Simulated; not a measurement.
# Cu2Al2S4, r2SCAN: a self-consistent calculation at fixed positions

Program: an electronic-structure code (development build), plane waves with its own PAW datasets. The cell matches entry 9009930 of the Crystallography Open Database, at 1.045 times its volume per atom.

## Input

Lengths are in Å, energies in eV and positions fractional. Keys for the starting density, mixing and convergence are left out.

```yaml
crystal:
  lattice:
    - [-2.70616459, 2.70616459, 5.29908185]
    - [2.70616459, -2.70616459, 5.29908185]
    - [2.70616459, 2.70616459, -5.29908185]
  atoms:
    - { symbol: Cu, position: [0.0, 0.0, 0.0] }
    - { symbol: Cu, position: [0.75, 0.25, 0.5] }
    - { symbol: Al, position: [0.5, 0.5, 0.0] }
    - { symbol: Al, position: [0.25, 0.75, 0.5] }
    - { symbol: S, position: [0.375, 0.393, 0.518] }
    - { symbol: S, position: [0.607, 0.125, 0.982] }
    - { symbol: S, position: [0.875, 0.857, 0.482] }
    - { symbol: S, position: [0.143, 0.625, 0.018] }
kpoints:
  mp_grid: { grid: [4, 4, 5], shift: [0.0, 0.0, 0.0] }
magnetization:
  spin_polarized: true
scf:
  occupations: { method: tetrahedron }
hamiltonian:
  pseudopotentials: { kind: paw }
  xc: r2scan
basis:
  ecutwfc: 500
```

## Result

- Free energy: -17974.1739 eV per cell, -2246.7717 eV per atom (its zero depends on the PAW datasets)
- Valence electrons: 68
- k-points at the start of the run: 27
- Spin: collinear, with every site's spin moment under 0.01 μB

Electrons near each atom are the smooth valence density's integral over a sphere (radii in Å: Cu 1.40, Al 1.40, S 1.32). The spheres may overlap, only waves up to 11 Å⁻¹ are summed, and the values aren't ionic charges.

| Atom | Electrons |
|---|---|
| Cu 1 | 18.57 |
| Cu 2 | 18.57 |
| Al 3 | 2.43 |
| Al 4 | 2.43 |
| S 5 | 5.54 |
| S 6 | 5.54 |
| S 7 | 5.54 |
| S 8 | 5.54 |

Long-wave Fourier components of the smooth valence density, as its integral over the cell times exp(-iG·r), in electrons:

| h k l | d, Å | Re | Im |
|---|---|---|---|
| 0 1 0 | 4.820 | 14.8 | -14.8 |
| 0 1 -1 | 4.820 | 14.8 | 14.8 |
| 1 0 0 | 4.820 | 14.8 | 14.8 |
| 1 0 -1 | 4.820 | 14.8 | -14.8 |
| 0 2 -1 | 3.103 | 30.6 | -11.2 |
| 1 1 0 | 3.103 | 30.6 | 11.2 |
| 1 1 -2 | 3.103 | 30.6 | 11.2 |
| 2 0 -1 | 3.103 | 30.6 | -11.2 |
| 1 2 -1 | 2.958 | 14.6 | 14.6 |
| 1 2 -2 | 2.958 | 14.6 | -14.6 |
| 2 1 -1 | 2.958 | 14.6 | -14.6 |
| 2 1 -2 | 2.958 | 14.6 | 14.6 |
| 1 -1 1 | 2.706 | 19.8 | 0.00 |
| 1 -1 -1 | 2.706 | 19.8 | 0.00 |

This state isn't known to be the ground state.
